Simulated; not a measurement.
# Cu2La2Se2O2, r2SCAN: a self-consistent calculation at fixed positions

Program: an electronic-structure code (development build), plane waves with its own PAW datasets. The cell matches entry 1532344 of the Crystallography Open Database, at 1.048 times its volume per atom.

## Input

Lengths are in Å, energies in eV and positions fractional. Keys for the starting density, mixing and convergence are left out.

```yaml
crystal:
  lattice:
    - [4.13138799, 0.0, 0.0]
    - [0.0, 4.13138799, 0.0]
    - [0.0, 0.0, 8.9365167]
  atoms:
    - { symbol: Cu, position: [0.25, 0.75, 0.5] }
    - { symbol: Cu, position: [0.75, 0.25, 0.5] }
    - { symbol: La, position: [0.25, 0.25, 0.1398] }
    - { symbol: La, position: [0.75, 0.75, 0.8602] }
    - { symbol: Se, position: [0.25, 0.25, 0.6698] }
    - { symbol: Se, position: [0.75, 0.75, 0.3302] }
    - { symbol: O, position: [0.25, 0.75, 0.0] }
    - { symbol: O, position: [0.75, 0.25, 0.0] }
kpoints:
  mp_grid: { grid: [4, 4, 2], shift: [0.0, 0.0, 0.0] }
magnetization:
  spin_polarized: true
scf:
  occupations: { method: fermi_dirac }
hamiltonian:
  pseudopotentials: { kind: paw }
  xc: r2scan
basis:
  ecutwfc: 500
```

## Result

- Free energy: -37897.6791 eV per cell, -4737.2099 eV per atom (its zero depends on the PAW datasets)
- Energy extrapolated to zero smearing: -37897.6790 eV per cell
- Valence electrons: 104
- k-points at the start of the run: 12
- Spin: collinear, with every site's spin moment under 0.01 μB

Electrons near each atom are the smooth valence density's integral over a sphere (radii in Å: Cu 1.40, La 1.40, Se 1.40, O 0.95). The spheres may overlap, only waves up to 11 Å⁻¹ are summed, and the values aren't ionic charges.

| Atom | Electrons |
|---|---|
| Cu 1 | 18.49 |
| Cu 2 | 18.49 |
| La 3 | 8.13 |
| La 4 | 8.13 |
| Se 5 | 15.25 |
| Se 6 | 15.25 |
| O 7 | 5.71 |
| O 8 | 5.71 |

Long-wave Fourier components of the smooth valence density, as its integral over the cell times exp(-iG·r), in electrons:

| h k l | d, Å | Re | Im |
|---|---|---|---|
| 0 0 1 | 8.937 | -27.4 | 0.00 |
| 0 0 2 | 4.468 | 27.6 | 0.00 |
| 0 1 1 | 3.750 | 13.3 | 0.00 |
| 0 1 -1 | 3.750 | -13.3 | 0.00 |
| 1 0 1 | 3.750 | 13.3 | 0.00 |
| 1 0 -1 | 3.750 | -13.3 | 0.00 |
| 0 1 2 | 3.033 | -26.6 | 0.00 |
| 0 1 -2 | 3.033 | 26.6 | 0.00 |
| 1 0 2 | 3.033 | -26.6 | 0.00 |
| 1 0 -2 | 3.033 | 26.6 | 0.00 |
| 0 0 3 | 2.979 | -5.25 | 0.00 |
| 1 1 0 | 2.921 | 8.79 | 0.00 |
| 1 -1 0 | 2.921 | -8.79 | 0.00 |
| 1 1 1 | 2.777 | -14.0 | 0.00 |

This state isn't known to be the ground state.
